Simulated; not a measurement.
# Ni2O4, PBE +U: a self-consistent calculation at fixed positions

Program: an electronic-structure code (development build), plane waves with its own PAW datasets. The cell is a known structure type with other elements put in, at an estimated volume. It was generated, and needn't be a real material.

## Input

Lengths are in Å, energies in eV and positions fractional. Keys for the starting density, mixing and convergence are left out.

```yaml
crystal:
  lattice:
    - [4.023461, 0.0, 0.0]
    - [0.0, 4.023461, 0.0]
    - [0.0, 0.0, 2.617309]
  atoms:
    - { symbol: Ni, position: [0.0, 0.0, 0.0], spin: 2, spin_axis: [0.44721, 0.0, 0.89443] }
    - { symbol: Ni, position: [0.5, 0.5, 0.5], spin: 2, spin_axis: [0.44721, 0.0, -0.89443] }
    - { symbol: O, position: [0.307, 0.307, 0.0] }
    - { symbol: O, position: [0.193, 0.807, 0.5] }
    - { symbol: O, position: [0.693, 0.693, 0.0] }
    - { symbol: O, position: [0.807, 0.193, 0.5] }
kpoints:
  mp_grid: { grid: [5, 5, 7], shift: [0.5, 0.5, 0.0] }
magnetization:
  noncollinear: true
  spin_orbit: false
scf:
  occupations: { method: fermi_dirac }
hamiltonian:
  pseudopotentials: { kind: paw }
  xc: pbe
  hubbard:
    projectors: all-electron-ortho-atomic
    sites: [{ species: Ni, l: d, u_eff: 4.01 }]
basis:
  ecutwfc: 420
```

## Result

- Free energy: -13935.1183 eV per cell, -2322.5197 eV per atom (its zero depends on the PAW datasets)
- Energy extrapolated to zero smearing: -13935.0806 eV per cell
- Valence electrons: 60
- k-points at the start of the run: 54
- Spin: spinor wavefunctions
- Total spin moment of the cell: about (0.1, 0.0, 0.0) μB

Electrons near each atom are the smooth valence density's integral over a sphere (radii in Å: Ni 1.38, O 0.95). The spheres may overlap, only waves up to 11 Å⁻¹ are summed, and the values aren't ionic charges. The spin moments are the program's own, under a smooth weight round each atom that overlaps its neighbours', so an atom can show some of a neighbour's spin and they needn't add up to the total.

| Atom | Electrons | Spin moment (x, y, z), μB |
|---|---|---|
| Ni 1 | 21.32 | 0.04, 0.00, 0.00 |
| Ni 2 | 21.32 | 0.04, 0.00, 0.00 |
| O 3 | 5.93 | 0.00, 0.00, 0.00 |
| O 4 | 5.93 | 0.00, 0.00, 0.00 |
| O 5 | 5.93 | 0.00, 0.00, 0.00 |
| O 6 | 5.93 | 0.00, 0.00, 0.00 |

Eigenvalues of the Hubbard occupation matrices (spin and orbital together):

- Ni 1 3d: 0.53 0.54 0.55 0.56 0.98 0.98 0.99 0.99 0.99 0.99
- Ni 2 3d: 0.53 0.54 0.55 0.56 0.98 0.98 0.99 0.99 0.99 0.99

Long-wave Fourier components of the smooth valence density, as the integral over the cell of the density times exp(-iG·r), in electrons:

| h k l | d, Å | Re | Im |
|---|---|---|---|
| 1 1 0 | 2.845 | 28.0 | 0.00 |
| 1 -1 0 | 2.845 | 28.0 | 0.00 |
| 0 1 1 | 2.194 | 17.5 | 0.00 |
| 0 1 -1 | 2.194 | 17.5 | 0.00 |
| 1 0 1 | 2.194 | 17.5 | 0.00 |
| 1 0 -1 | 2.194 | 17.5 | 0.00 |
| 0 2 0 | 2.012 | 11.8 | 0.00 |
| 2 0 0 | 2.012 | 11.8 | 0.00 |
| 1 1 1 | 1.926 | -10.2 | 0.00 |
| 1 1 -1 | 1.926 | -10.2 | 0.00 |
| 1 -1 1 | 1.926 | 10.2 | 0.00 |
| 1 -1 -1 | 1.926 | 10.2 | 0.00 |
| 1 2 0 | 1.799 | 6.45 | 0.00 |
| 1 -2 0 | 1.799 | -6.45 | 0.00 |

This state isn't known to be the ground state.
